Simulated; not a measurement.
# In10Ti4, r2SCAN: a self-consistent calculation at fixed positions

Program: an electronic-structure code (development build), plane waves with its own PAW datasets. The cell is strained, with displaced atoms. It was generated, and needn't be a real material.

## Input

Lengths are in Å, energies in eV and positions fractional. Keys for the starting density, mixing and convergence are left out.

```yaml
crystal:
  lattice:
    - [10.210985, 0.089903, 0.12751]
    - [0.089903, 10.136512, 0.142964]
    - [0.03821, 0.042841, 3.060891]
  atoms:
    - { symbol: In, position: [0.015027, 0.506963, 0.099513] }
    - { symbol: In, position: [0.522847, 0.012119, 0.20606] }
    - { symbol: Ti, position: [0.1713, 0.680851, 0.535302] }
    - { symbol: Ti, position: [0.309825, 0.224473, 0.491284] }
    - { symbol: Ti, position: [0.817456, 0.339686, 0.414105] }
    - { symbol: Ti, position: [0.66738, 0.84323, 0.416586] }
    - { symbol: In, position: [0.047236, 0.218045, 0.071061] }
    - { symbol: In, position: [0.788018, 0.057213, 0.002582] }
    - { symbol: In, position: [0.979046, 0.744518, 0.921004] }
    - { symbol: In, position: [0.203437, 0.956956, 0.078808] }
    - { symbol: In, position: [0.584775, 0.271976, 0.039215] }
    - { symbol: In, position: [0.258987, 0.43464, 0.928175] }
    - { symbol: In, position: [0.444317, 0.708964, 0.859386] }
    - { symbol: In, position: [0.678773, 0.539856, 0.943102] }
kpoints:
  mp_grid: { grid: [2, 2, 6], shift: [0.5, 0.0, 0.5] }
magnetization:
  spin_polarized: false
scf:
  occupations: { method: fermi_dirac }
  lower_state_search: "off"
hamiltonian:
  pseudopotentials: { kind: paw }
  xc: r2scan
basis:
  ecutwfc: 500
```

## Result

- Free energy: -66132.9714 eV per cell, -4723.7837 eV per atom (its zero depends on the PAW datasets)
- Energy extrapolated to zero smearing: -66132.8264 eV per cell
- Valence electrons: 178
- k-points at the start of the run: 12
- Spin: not polarised

Electrons near each atom are the smooth valence density's integral over a sphere (radii in Å: In 1.40, Ti 1.40). The spheres may overlap, only waves up to 11 Å⁻¹ are summed, and the values aren't ionic charges.

| Atom | Electrons |
|---|---|
| In 1 | 11.84 |
| In 2 | 11.76 |
| Ti 3 | 11.00 |
| Ti 4 | 10.72 |
| Ti 5 | 10.78 |
| Ti 6 | 10.86 |
| In 7 | 11.56 |
| In 8 | 11.55 |
| In 9 | 11.77 |
| In 10 | 11.40 |
| In 11 | 11.61 |
| In 12 | 11.73 |
| In 13 | 11.47 |
| In 14 | 11.52 |

Long-wave Fourier components of the smooth valence density, as its integral over the cell times exp(-iG·r), in electrons:

| h k l | d, Å | Re | Im |
|---|---|---|---|
| 1 0 0 | 10.207 | 2.57 | -0.72 |
| 0 1 0 | 10.132 | -5.42 | -4.38 |
| 1 1 0 | 7.253 | -10.0 | 5.59 |
| 1 -1 0 | 7.130 | -17.9 | 4.26 |
| 2 0 0 | 5.104 | -6.91 | -21.1 |
| 0 2 0 | 5.066 | -9.02 | -1.07 |
| 2 1 0 | 4.590 | 7.74 | 9.53 |
| 1 2 0 | 4.569 | -6.96 | 3.92 |
| 2 -1 0 | 4.527 | -9.53 | -11.6 |
| 1 -2 0 | 4.507 | 3.92 | 10.1 |
| 2 2 0 | 3.627 | -17.2 | -20.0 |
| 2 -2 0 | 3.565 | -19.3 | 6.80 |
| 3 0 0 | 3.402 | 6.72 | 6.04 |
| 0 3 0 | 3.377 | 10.2 | 1.56 |

This state isn't known to be the ground state.
